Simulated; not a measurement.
# ScGa2, a composed functional: a self-consistent calculation at fixed positions

Program: an electronic-structure code (development build), plane waves with its own PAW datasets. The cell is a known structure type with other elements put in, at an estimated volume. It was generated, and needn't be a real material.

## Input

Lengths are in Å, energies in eV and positions fractional. Keys for the starting density, mixing and convergence are left out.

```yaml
crystal:
  lattice:
    - [2.159697, 3.740702, 0.0]
    - [-2.159697, 3.740702, 0.0]
    - [0.0, 0.0, 3.565557]
  atoms:
    - { symbol: Sc, position: [0.0, 0.0, 0.0] }
    - { symbol: Ga, position: [0.3333, 0.3334, 0.5] }
    - { symbol: Ga, position: [0.6666, 0.6667, 0.5] }
kpoints:
  mp_grid: { grid: [3, 3, 4], shift: [0, 0, 0] }
magnetization:
  spin_polarized: false
scf:
  occupations: { method: fermi_dirac }
hamiltonian:
  pseudopotentials: { kind: paw }
  xc: { exchange: pbesol, correlation: pbesol, exx: { coeff: 0.147 } }
basis:
  ecutwfc: 420
```

## Result

The hybrid ran on the mesh above. Its free energy and density were then corrected to a 5×5×5 mesh, by adding the change that a PBEsol run showed between the two meshes.

- Free energy: -9617.6609 eV per cell, -3205.8870 eV per atom (its zero depends on the PAW datasets)
- Valence electrons: 37
- k-points at the start of the run: 12
- Spin: not polarised

Electrons near each atom are the smooth valence density's integral over a sphere (radii in Å: Sc 1.40, Ga 1.40). The spheres may overlap, only waves up to 11 Å⁻¹ are summed, and the values aren't ionic charges.

| Atom | Electrons |
|---|---|
| Sc 1 | 9.40 |
| Ga 2 | 12.19 |
| Ga 3 | 12.19 |

Long-wave Fourier components of the smooth valence density, as the integral over the cell of the density times exp(-iG·r), in electrons:

| h k l | d, Å | Re | Im |
|---|---|---|---|
| 1 0 0 | 3.741 | -2.75 | 0.00 |
| 0 1 0 | 3.741 | -2.75 | 0.00 |
| 1 1 0 | 3.741 | -2.74 | 0.00 |
| 0 0 1 | 3.566 | -12.6 | 0.00 |
| 1 0 1 | 2.581 | 13.7 | 0.00 |
| 1 0 -1 | 2.581 | 13.7 | 0.00 |
| 0 1 1 | 2.581 | 13.7 | 0.00 |
| 0 1 -1 | 2.581 | 13.7 | 0.00 |
| 1 1 1 | 2.581 | 13.7 | 0.00 |
| 1 1 -1 | 2.581 | 13.7 | 0.00 |
| 1 -1 0 | 2.160 | 19.1 | 0.01 |
| 1 2 0 | 2.160 | 19.1 | 0.00 |
| 2 1 0 | 2.160 | 19.1 | 0.00 |
| 2 0 0 | 1.870 | -2.74 | 0.00 |

This state isn't known to be the ground state.
